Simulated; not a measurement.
# Pb4Tb2Te2Ni, a composed functional +U: a self-consistent calculation at fixed positions

Program: an electronic-structure code (development build), plane waves with its own PAW datasets. The cell is a known structure type with other elements put in, at an estimated volume. It was generated, and needn't be a real material.

## Input

Lengths are in Å, energies in eV and positions fractional. Keys for the starting density, mixing and convergence are left out.

```yaml
crystal:
  lattice:
    - [0.0, 4.846025, 0.0]
    - [4.846025, 0.0, 0.0]
    - [2.423012, 2.423012, -11.336048]
  atoms:
    - { symbol: Pb, position: [0.0672, 0.5672, 0.8656] }
    - { symbol: Pb, position: [0.5672, 0.0672, 0.8656] }
    - { symbol: Pb, position: [0.9328, 0.4328, 0.1344] }
    - { symbol: Pb, position: [0.4328, 0.9328, 0.1344] }
    - { symbol: Tb, position: [0.1864, 0.1864, 0.6272] }
    - { symbol: Tb, position: [0.8136, 0.8136, 0.3728] }
    - { symbol: Te, position: [0.3383, 0.3383, 0.3234] }
    - { symbol: Te, position: [0.6617, 0.6617, 0.6766] }
    - { symbol: Ni, position: [0.0, 0.0, 0.0] }
kpoints:
  mp_grid: { grid: [4, 4, 2], shift: [0.0, 0.0, 0.5] }
magnetization:
  spin_polarized: false
scf:
  occupations: { method: gaussian, width: 0.0538 }
hamiltonian:
  pseudopotentials: { kind: paw }
  xc: { exchange: { rpw86: 0.23, pbe: 0.77 }, correlation: pbesol }
  hubbard:
    projectors: all-electron-ortho-atomic
    sites:
      - { species: Ni, l: d, u: 7.76, j: 0.58 }
      - { species: Tb, l: f, u: 7.92, j: 0.43 }
basis:
  ecutwfc: 420
```

## Result

- Free energy: -87551.6402 eV per cell, -9727.9600 eV per atom (its zero depends on the PAW datasets)
- Energy extrapolated to zero smearing: -87551.6185 eV per cell
- Valence electrons: 144
- k-points at the start of the run: 16 (the crystal's symmetry wasn't imposed)
- Spin: not polarised

Electrons near each atom are the smooth valence density's integral over a sphere (radii in Å: Pb 1.40, Tb 1.40, Te 1.40, Ni 1.38). The spheres may overlap, only waves up to 11 Å⁻¹ are summed, and the values aren't ionic charges.

| Atom | Electrons |
|---|---|
| Pb 1 | 12.06 |
| Pb 2 | 12.05 |
| Pb 3 | 12.06 |
| Pb 4 | 12.05 |
| Tb 5 | 16.62 |
| Tb 6 | 16.62 |
| Te 7 | 14.14 |
| Te 8 | 14.14 |
| Ni 9 | 17.59 |

Eigenvalues of the Hubbard occupation matrices (for one spin):

- Tb 5 4f: 0.00 0.00 0.19 1.00 1.00 1.00 1.00
- Tb 6 4f: 0.00 0.00 0.19 1.00 1.00 1.00 1.00
- Ni 9 3d: 0.87 0.91 0.92 0.95 0.96

Long-wave Fourier components of the smooth valence density, as its integral over the cell times exp(-iG·r), in electrons:

| h k l | d, Å | Re | Im |
|---|---|---|---|
| 0 0 1 | 11.336 | 14.1 | 0.00 |
| 0 0 2 | 5.668 | -5.90 | 0.00 |
| 0 1 0 | 4.739 | 14.4 | 0.00 |
| 1 0 0 | 4.739 | 14.4 | 0.00 |
| 0 1 1 | 4.739 | 14.4 | 0.00 |
| 1 0 1 | 4.739 | 14.4 | 0.00 |
| 0 1 -1 | 4.079 | 12.9 | 0.00 |
| 1 0 -1 | 4.079 | 12.9 | 0.00 |
| 0 1 2 | 4.079 | 12.9 | 0.00 |
| 1 0 2 | 4.079 | 12.9 | 0.00 |
| 0 0 3 | 3.779 | 26.6 | 0.00 |
| 1 -1 0 | 3.427 | 26.8 | 0.00 |
| 1 1 1 | 3.427 | 26.8 | 0.00 |
| 0 1 -2 | 3.311 | 29.4 | 0.00 |

This state isn't known to be the ground state.
